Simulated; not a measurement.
# O3PbTi, BLYP: a self-consistent calculation at fixed positions

Program: an electronic-structure code (development build), plane waves with its own PAW datasets. The cell is strained, with displaced atoms. It was generated, and needn't be a real material.

## Input

Lengths are in Å, energies in eV and positions fractional. Keys for the starting density, mixing and convergence are left out.

```yaml
crystal:
  lattice:
    - [3.87333463, -0.00351394, 0.0331416]
    - [-0.00351394, 3.95315165, -0.15777039]
    - [0.03510179, -0.16710188, 4.11898733]
  atoms:
    - { symbol: O, position: [0.5089119, 0.99443394, 0.6087964] }
    - { symbol: O, position: [0.00454853, 0.50272734, 0.61696702] }
    - { symbol: O, position: [0.51271636, 0.48962675, 0.13594129] }
    - { symbol: Pb, position: [0.99826677, 0.99445291, 0.99834687] }
    - { symbol: Ti, position: [0.50394699, 0.5033689, 0.52081968] }
kpoints:
  mp_grid: { grid: [5, 5, 5], shift: [0.5, 0.0, 0.5] }
magnetization:
  spin_polarized: false
scf:
  occupations: { method: gaussian, width: 0.2172 }
  lower_state_search: "off"
hamiltonian:
  pseudopotentials: { kind: paw }
  xc: blyp
basis:
  ecutwfc: 420
```

## Result

- Free energy: -16152.3903 eV per cell, -3230.4781 eV per atom (its zero depends on the PAW datasets)
- Energy extrapolated to zero smearing: -16152.3903 eV per cell
- Valence electrons: 44
- k-points at the start of the run: 63
- Spin: not polarised

Electrons near each atom are the smooth valence density's integral over a sphere (radii in Å: O 0.95, Pb 1.40, Ti 1.40). The spheres may overlap, only waves up to 11 Å⁻¹ are summed, and the values aren't ionic charges.

| Atom | Electrons |
|---|---|
| O 1 | 5.72 |
| O 2 | 5.74 |
| O 3 | 5.88 |
| Pb 4 | 11.86 |
| Ti 5 | 12.73 |

Long-wave Fourier components of the smooth valence density, as the integral over the cell of the density times exp(-iG·r), in electrons:

| h k l | d, Å | Re | Im |
|---|---|---|---|
| 0 0 1 | 4.109 | -3.67 | 4.08 |
| 0 1 0 | 3.943 | -4.37 | 0.43 |
| 1 0 0 | 3.873 | -4.34 | 0.85 |
| 0 1 -1 | 2.967 | 11.8 | -2.61 |
| 1 0 1 | 2.842 | 11.4 | 2.64 |
| 1 0 -1 | 2.795 | 10.9 | -2.54 |
| 1 -1 0 | 2.764 | 9.26 | -0.35 |
| 1 1 0 | 2.762 | 9.27 | 0.21 |
| 0 1 1 | 2.737 | 10.1 | 1.91 |
| 1 -1 1 | 2.370 | 7.27 | -7.69 |
| 1 1 -1 | 2.341 | 8.00 | 7.17 |
| 1 1 1 | 2.247 | 7.21 | -6.29 |
| 1 -1 -1 | 2.224 | 7.84 | 5.74 |
| 0 0 2 | 2.054 | 9.74 | -10.6 |

This state isn't known to be the ground state.
